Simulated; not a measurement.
# InNSc3, PBE: a self-consistent calculation at fixed positions

Program: an electronic-structure code (development build), plane waves with its own PAW datasets. The cell is a slab in vacuum. It was generated, and needn't be a real material.

## Input

Lengths are in Å, energies in eV and positions fractional. Keys for the starting density, mixing and convergence are left out.

```yaml
crystal:
  lattice:
    - [4.400893, 0.0, 0.0]
    - [-0.030602, 4.404017, 0.0]
    - [0.0, 0.0, 18.2284065]
  atoms:
    - { symbol: In, position: [0.990822, 0.02087, 0.5587882] }
    - { symbol: "N", position: [0.50495, 0.494121, 0.4412118] }
    - { symbol: Sc, position: [0.469433, 0.016972, 0.44210609] }
    - { symbol: Sc, position: [0.458024, 0.486575, 0.55571381] }
    - { symbol: Sc, position: [0.986021, 0.500464, 0.44254648] }
kpoints:
  mp_grid: { grid: [4, 4, 1], shift: [0.0, 0.0, 0.0] }
magnetization:
  spin_polarized: false
scf:
  occupations: { method: fermi_dirac }
hamiltonian:
  pseudopotentials: { kind: paw }
  xc: pbe
basis:
  ecutwfc: 420
efield:
  axis: 3
  dipole_correction: true
```

## Result

- Free energy: -12391.4488 eV per cell, -2478.2898 eV per atom (its zero depends on the PAW datasets)
- Energy extrapolated to zero smearing: -12391.3717 eV per cell
- Valence electrons: 51
- k-points at the start of the run: 10
- Spin: not polarised

Electrons near each atom are the smooth valence density's integral over a sphere (radii in Å: In 1.40, N 1.02, Sc 1.40). The spheres may overlap, only waves up to 11 Å⁻¹ are summed, and the values aren't ionic charges.

| Atom | Electrons |
|---|---|
| In 1 | 11.59 |
| N 2 | 4.92 |
| Sc 3 | 9.72 |
| Sc 4 | 9.65 |
| Sc 5 | 9.72 |

Long-wave Fourier components of the smooth valence density, as its integral over the cell times exp(-iG·r), in electrons:

| h k l | d, Å | Re | Im |
|---|---|---|---|
| 0 0 1 | 18.228 | -46.8 | -1.11 |
| 0 0 2 | 9.114 | 35.7 | 2.00 |
| 0 0 3 | 6.076 | -20.6 | -2.54 |
| 0 0 4 | 4.557 | 5.11 | 2.64 |
| 0 1 0 | 4.404 | -2.48 | -3.02 |
| 1 0 0 | 4.401 | -1.99 | -2.25 |
| 0 1 1 | 4.281 | 2.74 | 5.13 |
| 0 1 -1 | 4.281 | 2.07 | 0.44 |
| 1 0 1 | 4.278 | 2.19 | 4.53 |
| 1 0 -1 | 4.278 | 1.68 | -0.34 |
| 0 1 2 | 3.965 | -2.74 | -6.29 |
| 0 1 -2 | 3.965 | -1.55 | 2.00 |
| 1 0 2 | 3.963 | -2.22 | -5.97 |
| 1 0 -2 | 3.963 | -1.26 | 2.63 |

This state isn't known to be the ground state.
